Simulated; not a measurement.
# Sr2CrO4, a composed functional: a self-consistent calculation at fixed positions

Program: an electronic-structure code (development build), plane waves with its own PAW datasets. The cell is a known structure type with other elements put in, at an estimated volume. It was generated, and needn't be a real material.

## Input

Lengths are in Å, energies in eV and positions fractional. Keys for the starting density, mixing and convergence are left out.

```yaml
crystal:
  lattice:
    - [0.0, 3.743383, 0.0]
    - [3.743383, 0.0, 0.0]
    - [1.871692, 1.871692, -6.176038]
  atoms:
    - { symbol: Sr, position: [0.356, 0.356, 0.288] }
    - { symbol: Sr, position: [0.644, 0.644, 0.712] }
    - { symbol: Cr, position: [0.0, 0.0, 0.0] }
    - { symbol: O, position: [0.5, 0.0, 0.0] }
    - { symbol: O, position: [0.0, 0.5, 0.0] }
    - { symbol: O, position: [0.157, 0.157, 0.686] }
    - { symbol: O, position: [0.843, 0.843, 0.314] }
kpoints:
  mp_grid: { grid: [3, 3, 2], shift: [0, 0, 0] }
magnetization:
  spin_polarized: false
scf:
  occupations: { method: fermi_dirac }
hamiltonian:
  pseudopotentials: { kind: paw }
  xc: { preset: r2scan0, exx: 0.331 }
basis:
  ecutwfc: 500
```

## Result

The hybrid ran on the mesh above. Its free energy and density were then corrected to a 5×5×3 mesh, by adding the change that an r2SCAN run showed between the two meshes.

- Free energy: -12767.8926 eV per cell, -1823.9847 eV per atom (its zero depends on the PAW datasets)
- Valence electrons: 58
- k-points at the start of the run: 8
- Spin: not polarised

Electrons near each atom are the smooth valence density's integral over a sphere (radii in Å: Sr 1.40, Cr 1.40, O 0.95). The spheres may overlap, only waves up to 11 Å⁻¹ are summed, and the values aren't ionic charges.

| Atom | Electrons |
|---|---|
| Sr 1 | 8.13 |
| Sr 2 | 8.13 |
| Cr 3 | 14.93 |
| O 4 | 5.84 |
| O 5 | 5.84 |
| O 6 | 5.74 |
| O 7 | 5.74 |

Long-wave Fourier components of the smooth valence density, as its integral over the cell times exp(-iG·r), in electrons:

| h k l | d, Å | Re | Im |
|---|---|---|---|
| 0 0 1 | 6.176 | 15.5 | 0.00 |
| 0 1 1 | 3.583 | 8.76 | 0.00 |
| 1 0 0 | 3.583 | 8.75 | 0.00 |
| 1 0 1 | 3.583 | 8.76 | 0.00 |
| 0 1 0 | 3.583 | 8.75 | 0.00 |
| 0 0 2 | 3.088 | 3.39 | 0.00 |
| 0 1 2 | 2.770 | 7.78 | 0.00 |
| 0 1 -1 | 2.770 | 7.71 | 0.00 |
| 1 0 2 | 2.770 | 7.78 | 0.00 |
| 1 0 -1 | 2.770 | 7.71 | 0.00 |
| 1 1 1 | 2.647 | 16.4 | 0.00 |
| 1 -1 0 | 2.647 | 16.4 | 0.00 |
| 1 1 2 | 2.433 | -4.59 | 0.00 |
| 1 1 0 | 2.433 | -4.63 | 0.00 |

This state isn't known to be the ground state.
